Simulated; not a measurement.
# HoOs2Tl2, PBE: a self-consistent calculation at fixed positions

Program: an electronic-structure code (development build), plane waves with its own PAW datasets. The cell is a slab in vacuum. It was generated, and needn't be a real material.

## Input

Lengths are in Å, energies in eV and positions fractional. Keys for the starting density, mixing and convergence are left out.

```yaml
crystal:
  lattice:
    - [6.048267, 0.0, 0.0]
    - [-1.619149, 3.821863, 0.0]
    - [0.0, 0.0, 15.960636]
  atoms:
    - { symbol: Ho, position: [0.068, 0.024721, 0.12637] }
    - { symbol: Os, position: [0.669061, 0.330204, 0.182785] }
    - { symbol: Os, position: [0.56236, 0.790062, 0.060753] }
    - { symbol: Tl, position: [0.495128, 0.715839, 0.227371] }
    - { symbol: Tl, position: [0.787368, 0.383316, 0.040226] }
kpoints:
  mp_grid: { grid: [3, 5, 1], shift: [0.0, 0.5, 0.0] }
magnetization:
  spin_polarized: false
scf:
  occupations: { method: fermi_dirac, width: 0.0535 }
  lower_state_search: "off"
hamiltonian:
  pseudopotentials: { kind: paw }
  xc: pbe
basis:
  ecutwfc: 420
```

## Result

- Free energy: -56963.8037 eV per cell, -11392.7607 eV per atom (its zero depends on the PAW datasets)
- Energy extrapolated to zero smearing: -56963.6142 eV per cell
- Valence electrons: 79
- k-points at the start of the run: 8
- Spin: not polarised

Electrons near each atom are the smooth valence density's integral over a sphere (radii in Å: Ho 1.40, Os 1.40, Tl 1.40). The spheres may overlap, only waves up to 11 Å⁻¹ are summed, and the values aren't ionic charges.

| Atom | Electrons |
|---|---|
| Ho 1 | 18.94 |
| Os 2 | 15.20 |
| Os 3 | 14.95 |
| Tl 4 | 11.76 |
| Tl 5 | 12.00 |

Long-wave Fourier components of the smooth valence density, as its integral over the cell times exp(-iG·r), in electrons:

| h k l | d, Å | Re | Im |
|---|---|---|---|
| 0 0 1 | 15.961 | 49.4 | -50.4 |
| 0 0 2 | 7.980 | -0.47 | -49.4 |
| 1 0 0 | 5.569 | -10.7 | 19.6 |
| 0 0 3 | 5.320 | -16.8 | -18.1 |
| 1 0 1 | 5.258 | 7.67 | 22.6 |
| 1 0 -1 | 5.258 | -11.2 | 5.45 |
| 1 0 2 | 4.567 | 15.7 | 3.61 |
| 1 0 -2 | 4.567 | -2.17 | 6.10 |
| 0 0 4 | 3.990 | -4.87 | -2.29 |
| 1 -1 0 | 3.951 | 5.14 | 0.95 |
| 1 0 3 | 3.847 | -1.66 | -7.95 |
| 1 0 -3 | 3.847 | -6.86 | 14.6 |
| 1 -1 1 | 3.836 | 2.50 | -5.74 |
| 1 -1 -1 | 3.836 | 3.34 | 5.59 |

This state isn't known to be the ground state.
